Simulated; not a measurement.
# Sb2Na4Au2, PBE: a self-consistent calculation at fixed positions

Program: an electronic-structure code (development build), plane waves with its own PAW datasets. The cell is a crystal's, with a point defect. It was generated, and needn't be a real material.

## Input

Lengths are in Å, energies in eV and positions fractional. Keys for the starting density, mixing and convergence are left out.

```yaml
crystal:
  lattice:
    - [4.453065, 3.585148, -0.050593]
    - [4.615928, -3.78499, 0.076592]
    - [-0.016366, 0.098239, -5.821188]
  atoms:
    - { symbol: Sb, position: [0.243082, 0.779519, 0.781539] }
    - { symbol: Na, position: [0.825629, 0.256784, 0.271976] }
    - { symbol: Au, position: [0.450937, 0.525403, 0.007617] }
    - { symbol: Au, position: [0.510649, 0.470338, 0.480398] }
    - { symbol: Sb, position: [0.712092, 0.984879, 0.697135] }
    - { symbol: Na, position: [0.354228, 0.012012, 0.25115] }
    - { symbol: Na, position: [0.974486, 0.646703, 0.22993] }
    - { symbol: Na, position: [0.019911, 0.33282, 0.716475] }
kpoints:
  mp_grid: { grid: [3, 3, 3], shift: [0.0, 0.5, 0.0] }
magnetization:
  spin_polarized: false
scf:
  occupations: { method: gaussian, width: 0.0122 }
  lower_state_search: "off"
hamiltonian:
  pseudopotentials: { kind: paw }
  xc: pbe
basis:
  ecutwfc: 420
```

## Result

- Free energy: -45211.9784 eV per cell, -5651.4973 eV per atom (its zero depends on the PAW datasets)
- Energy extrapolated to zero smearing: -45211.9784 eV per cell
- Valence electrons: 104
- k-points at the start of the run: 14
- Spin: not polarised

Electrons near each atom are the smooth valence density's integral over a sphere (radii in Å: Sb 1.40, Na 1.40, Au 1.40). The spheres may overlap, only waves up to 11 Å⁻¹ are summed, and the values aren't ionic charges.

| Atom | Electrons |
|---|---|
| Sb 1 | 13.51 |
| Na 2 | 8.69 |
| Au 3 | 18.13 |
| Au 4 | 17.88 |
| Sb 5 | 13.01 |
| Na 6 | 8.27 |
| Na 7 | 8.30 |
| Na 8 | 8.31 |

Long-wave Fourier components of the smooth valence density, as the integral over the cell of the density times exp(-iG·r), in electrons:

| h k l | d, Å | Re | Im |
|---|---|---|---|
| 0 1 0 | 5.841 | -18.8 | 4.11 |
| 0 0 1 | 5.819 | -3.44 | 5.61 |
| 1 0 0 | 5.595 | -20.0 | -3.10 |
| 1 1 0 | 4.531 | 29.4 | 3.22 |
| 0 1 -1 | 4.185 | 4.48 | 1.18 |
| 1 0 1 | 4.080 | 3.72 | -9.91 |
| 0 1 1 | 4.062 | -10.5 | 18.5 |
| 1 0 -1 | 3.987 | -2.79 | -13.1 |
| 1 -1 0 | 3.681 | -2.67 | 7.83 |
| 1 1 -1 | 3.583 | 8.22 | -4.65 |
| 1 1 1 | 3.567 | -3.16 | 3.24 |
| 1 -1 1 | 3.159 | -22.8 | 1.18 |
| 1 -1 -1 | 3.064 | 20.1 | 4.15 |
| 0 2 0 | 2.921 | 16.7 | 4.24 |

This state isn't known to be the ground state.
